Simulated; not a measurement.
# Lu6Tl2, PBEsol: a self-consistent calculation at fixed positions

Program: an electronic-structure code (development build), plane waves with its own PAW datasets. The cell is a known structure type with other elements put in, at an estimated volume. It was generated, and needn't be a real material.

## Input

Lengths are in Å, energies in eV and positions fractional. Keys for the starting density, mixing and convergence are left out.

```yaml
crystal:
  lattice:
    - [0.0, 0.0, 7.091794]
    - [5.829351, -4.097581, 3.545897]
    - [5.829351, 4.097581, -3.545897]
  atoms:
    - { symbol: Lu, position: [0.0, 0.5, 0.5] }
    - { symbol: Lu, position: [0.5, 0.0, 0.5] }
    - { symbol: Lu, position: [0.0, 0.0, 0.5] }
    - { symbol: Lu, position: [0.5, 0.5, 0.0] }
    - { symbol: Lu, position: [0.0, 0.5, 0.0] }
    - { symbol: Tl, position: [0.5, 0.0, 0.0] }
    - { symbol: Tl, position: [0.0, 0.0, 0.0] }
    - { symbol: Lu, position: [0.5, 0.5, 0.5] }
kpoints:
  mp_grid: { grid: [4, 3, 3], shift: [0.0, 0.0, 0.0] }
magnetization:
  spin_polarized: false
scf:
  occupations: { method: fermi_dirac }
  lower_state_search: "off"
hamiltonian:
  pseudopotentials: { kind: paw }
  xc: pbesol
basis:
  ecutwfc: 420
```

## Result

- Free energy: -110254.8825 eV per cell, -13781.8603 eV per atom (its zero depends on the PAW datasets)
- Energy extrapolated to zero smearing: -110254.6662 eV per cell
- Valence electrons: 176
- k-points at the start of the run: 14
- Spin: not polarised

Electrons near each atom are the smooth valence density's integral over a sphere (radii in Å: Lu 1.40, Tl 1.40). The spheres may overlap, only waves up to 11 Å⁻¹ are summed, and the values aren't ionic charges.

| Atom | Electrons |
|---|---|
| Lu 1 | 22.58 |
| Lu 2 | 22.58 |
| Lu 3 | 22.58 |
| Lu 4 | 22.58 |
| Lu 5 | 22.58 |
| Tl 6 | 11.15 |
| Tl 7 | 11.15 |
| Lu 8 | 22.58 |

Long-wave Fourier components of the smooth valence density, as its integral over the cell times exp(-iG·r), in electrons:

| h k l | d, Å | Re | Im |
|---|---|---|---|
| 0 0 1 | 6.705 | -22.8 | 0.00 |
| 0 1 0 | 6.705 | -22.8 | 0.00 |
| 0 1 1 | 5.829 | -22.4 | 0.00 |
| 0 1 -1 | 4.098 | -21.3 | 0.00 |
| 2 1 -1 | 3.546 | -20.7 | 0.00 |
| 0 1 2 | 3.511 | -20.7 | 0.00 |
| 0 2 1 | 3.511 | -20.7 | 0.00 |
| 0 0 2 | 3.352 | 124 | 0.00 |
| 0 2 0 | 3.352 | 124 | 0.00 |
| 2 0 -1 | 3.135 | -20.3 | 0.00 |
| 2 1 0 | 3.135 | -20.3 | 0.00 |
| 2 1 -2 | 3.135 | -20.3 | 0.00 |
| 2 2 -1 | 3.135 | -20.3 | 0.00 |
| 2 0 -2 | 3.030 | 116 | 0.00 |

This state isn't known to be the ground state.
